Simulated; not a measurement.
# ZnF4, r2SCAN: a self-consistent calculation at fixed positions

Program: an electronic-structure code (development build), plane waves with its own PAW datasets. The system is an isolated atom, molecule or cluster in a periodic box.

## Input

Lengths are in Å, energies in eV and positions fractional. Keys for the starting density, mixing and convergence are left out.

```yaml
crystal:
  lattice:
    - [10.781267, 0.0, 0.0]
    - [0.0, 10.781267, 0.0]
    - [0.0, 0.0, 10.781267]
  atoms:
    - { symbol: Zn, position: [0.5, 0.5, 0.5] }
    - { symbol: F, position: [0.663462805, 0.5, 0.5] }
    - { symbol: F, position: [0.5, 0.663462805, 0.5] }
    - { symbol: F, position: [0.336537195, 0.5, 0.5] }
    - { symbol: F, position: [0.5, 0.336537195, 0.5] }
kpoints:
  mp_grid: { grid: [1, 1, 1], shift: [0.0, 0.0, 0.0] }
magnetization:
  spin_polarized: false
scf:
  occupations: { method: cold, width: 0.0103 }
  lower_state_search: "off"
hamiltonian:
  pseudopotentials: { kind: paw }
  xc: r2scan
basis:
  ecutwfc: 500
```

## Result

- Free energy: -6558.4914 eV per cell, -1311.6983 eV per atom (its zero depends on the PAW datasets)
- Energy extrapolated to zero smearing: -6558.4914 eV per cell
- Valence electrons: 40
- k-points at the start of the run: 1
- Spin: not polarised

Electrons near each atom are the smooth valence density's integral over a sphere (radii in Å: Zn 1.40, F 0.96). The spheres may overlap, only waves up to 11 Å⁻¹ are summed, and the values aren't ionic charges.

| Atom | Electrons |
|---|---|
| Zn 1 | 12.93 |
| F 2 | 6.61 |
| F 3 | 6.61 |
| F 4 | 6.61 |
| F 5 | 6.61 |

Long-wave Fourier components of the smooth valence density, as its integral over the cell times exp(-iG·r), in electrons:

| h k l | d, Å | Re | Im |
|---|---|---|---|
| 0 0 1 | 10.781 | -39.0 | 0.00 |
| 0 1 0 | 10.781 | -32.2 | 0.00 |
| 1 0 0 | 10.781 | -32.2 | 0.00 |
| 0 1 1 | 7.623 | 31.4 | 0.00 |
| 0 1 -1 | 7.623 | 31.4 | 0.00 |
| 1 0 1 | 7.623 | 31.4 | 0.00 |
| 1 0 -1 | 7.623 | 31.4 | 0.00 |
| 1 1 0 | 7.623 | 24.8 | 0.00 |
| 1 -1 0 | 7.623 | 24.8 | 0.00 |
| 1 1 1 | 6.225 | -24.2 | 0.00 |
| 1 1 -1 | 6.225 | -24.2 | 0.00 |
| 1 -1 1 | 6.225 | -24.2 | 0.00 |
| 1 -1 -1 | 6.225 | -24.2 | 0.00 |
| 0 0 2 | 5.391 | 36.3 | 0.00 |

This state isn't known to be the ground state.
